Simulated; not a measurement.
# VRuBi2YIO4, r2SCAN: a self-consistent calculation at fixed positions

Program: an electronic-structure code (development build), plane waves with its own PAW datasets. The cell is a stack of two films. It was generated, and needn't be a real material.

## Input

Lengths are in Å, energies in eV and positions fractional. Keys for the starting density, mixing and convergence are left out.

```yaml
crystal:
  lattice:
    - [3.496126, -0.010913, 0.073107]
    - [0.010913, -3.39836, 0.007963]
    - [0.324324, -0.035328, 15.058829]
  atoms:
    - { symbol: V, position: [0.390644, 0.456661, 0.027127], spin: 2.0 }
    - { symbol: Ru, position: [0.943623, 0.877093, 0.110859], spin: 2.0 }
    - { symbol: Bi, position: [0.563561, 0.800479, 0.468422] }
    - { symbol: Bi, position: [0.57149, 0.878246, 0.877046] }
    - { symbol: "Y", position: [0.138538, 0.363224, 0.67352] }
    - { symbol: I, position: [0.089082, 0.306072, 0.263687] }
    - { symbol: O, position: [0.132191, 0.851575, 0.556231] }
    - { symbol: O, position: [0.571853, 0.298666, 0.564719] }
    - { symbol: O, position: [0.111897, 0.83023, 0.782642] }
    - { symbol: O, position: [0.61131, 0.353891, 0.793593] }
kpoints:
  mp_grid: { grid: [5, 5, 2], shift: [0.0, 0.5, 0.5] }
magnetization:
  spin_polarized: true
scf:
  occupations: { method: fermi_dirac }
hamiltonian:
  pseudopotentials: { kind: paw }
  xc: r2scan
basis:
  ecutwfc: 500
```

## Result

- Free energy: -47289.2445 eV per cell, -4728.9244 eV per atom (its zero depends on the PAW datasets)
- Energy extrapolated to zero smearing: -47289.1794 eV per cell
- Valence electrons: 111
- k-points at the start of the run: 25
- Spin: collinear
- Total spin moment of the cell: about 0.7 μB

Electrons near each atom are the smooth valence density's integral over a sphere (radii in Å: V 1.40, Ru 1.40, Bi 1.40, Y 1.40, I 1.40, O 0.95). The spheres may overlap, only waves up to 11 Å⁻¹ are summed, and the values aren't ionic charges. The spin moments are the program's own, from other spheres that don't overlap.

| Atom | Electrons | Spin moment, μB |
|---|---|---|
| V 1 | 12.01 | 1.93 |
| Ru 2 | 14.87 | -1.44 |
| Bi 3 | 12.93 | 0.00 |
| Bi 4 | 12.99 | 0.01 |
| Y 5 | 8.89 | 0.00 |
| I 6 | 15.12 | -0.09 |
| O 7 | 5.79 | -0.01 |
| O 8 | 5.75 | 0.00 |
| O 9 | 5.74 | 0.00 |
| O 10 | 5.77 | 0.03 |

Long-wave Fourier components of the smooth valence density, as its integral over the cell times exp(-iG·r), in electrons:

| h k l | d, Å | Re | Im |
|---|---|---|---|
| 0 0 1 | 15.049 | 6.19 | 3.87 |
| 0 0 2 | 7.524 | 3.84 | -7.86 |
| 0 0 3 | 5.016 | -14.6 | -0.65 |
| 0 0 4 | 3.762 | 9.32 | -19.3 |
| 1 0 0 | 3.494 | -0.73 | -6.90 |
| 1 0 1 | 3.435 | -0.72 | -14.9 |
| 0 1 0 | 3.398 | 1.05 | 4.14 |
| 1 0 -1 | 3.372 | 3.00 | 16.2 |
| 0 1 1 | 3.318 | -4.89 | 3.61 |
| 0 1 -1 | 3.312 | 4.06 | 2.27 |
| 1 0 2 | 3.221 | -30.8 | -13.0 |
| 1 0 -2 | 3.119 | -16.1 | 23.6 |
| 0 1 2 | 3.102 | -1.70 | 21.3 |
| 0 1 -2 | 3.092 | 8.00 | 14.1 |

This state isn't known to be the ground state.
